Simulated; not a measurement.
# Pd4Pr2, PBE +U: a self-consistent calculation at fixed positions

Program: an electronic-structure code (development build), plane waves with its own PAW datasets. The cell is a known structure type with other elements put in, then strained and with its atoms displaced. It was generated, and needn't be a real material.

## Input

Lengths are in Å, energies in eV and positions fractional. Keys for the starting density, mixing and convergence are left out.

```yaml
crystal:
  lattice:
    - [-0.14654, 3.896328, 3.916852]
    - [3.904782, -0.119523, 3.889835]
    - [3.758273, 3.722802, 0.026985]
  atoms:
    - { symbol: Pd, position: [0.574782, 0.605106, 0.705797], spin: 1.0 }
    - { symbol: Pd, position: [0.157394, 0.56002, 0.614422], spin: 1.0 }
    - { symbol: Pd, position: [0.628614, 0.644321, 0.099932], spin: 1.0 }
    - { symbol: Pd, position: [0.605882, 0.147535, 0.602456], spin: 1.0 }
    - { symbol: Pr, position: [0.990066, 0.014115, 0.995015], spin: 2.0 }
    - { symbol: Pr, position: [0.281101, 0.263682, 0.228175], spin: 2.0 }
kpoints:
  mp_grid: { grid: [4, 4, 4], shift: [0.5, 0.0, 0.0] }
magnetization:
  spin_polarized: true
scf:
  occupations: { method: cold, width: 0.0139 }
hamiltonian:
  pseudopotentials: { kind: paw }
  xc: pbe
  hubbard:
    projectors: all-electron-ortho-atomic
    sites:
      - { species: Pd, l: d, u: 3.8, j: 0.77 }
      - { species: Pr, l: f, u: 3.21, j: 0.81 }
basis:
  ecutwfc: 420
```

## Result

- Free energy: -41760.1592 eV per cell, -6960.0265 eV per atom (its zero depends on the PAW datasets)
- Energy extrapolated to zero smearing: -41760.1591 eV per cell
- Valence electrons: 98
- k-points at the start of the run: 32
- Spin: collinear
- Total spin moment of the cell: about 5.4 μB

Electrons near each atom are the smooth valence density's integral over a sphere (radii in Å: Pd 1.40, Pr 1.40). The spheres may overlap, only waves up to 11 Å⁻¹ are summed, and the values aren't ionic charges. The spin moments are the program's own, from other spheres that don't overlap.

| Atom | Electrons | Spin moment, μB |
|---|---|---|
| Pd 1 | 17.58 | -0.01 |
| Pd 2 | 17.51 | 0.00 |
| Pd 3 | 17.53 | 0.00 |
| Pd 4 | 17.50 | -0.01 |
| Pr 5 | 10.54 | 2.47 |
| Pr 6 | 10.61 | 2.34 |

Long-wave Fourier components of the smooth valence density, as its integral over the cell times exp(-iG·r), in electrons:

| h k l | d, Å | Re | Im |
|---|---|---|---|
| 1 0 0 | 4.621 | -20.1 | 6.22 |
| 0 1 0 | 4.579 | -17.9 | 4.93 |
| 1 1 1 | 4.395 | -5.73 | -16.7 |
| 0 0 1 | 4.354 | -5.27 | 15.8 |
| 0 1 1 | 3.897 | 0.66 | 1.72 |
| 1 1 0 | 3.890 | 1.68 | 3.09 |
| 1 0 1 | 3.861 | 0.95 | 1.64 |
| 1 -1 0 | 2.852 | 12.6 | 7.00 |
| 2 1 1 | 2.759 | 9.74 | -2.32 |
| 1 2 1 | 2.754 | 7.38 | 3.65 |
| 1 0 -1 | 2.752 | 6.75 | 11.1 |
| 0 1 -1 | 2.721 | 7.79 | 14.3 |
| 1 1 2 | 2.645 | 10.3 | 10.3 |
| 1 -1 -1 | 2.400 | 26.4 | 9.60 |

This state isn't known to be the ground state. An open f shell has many self-consistent states, and a run often ends in a higher one.
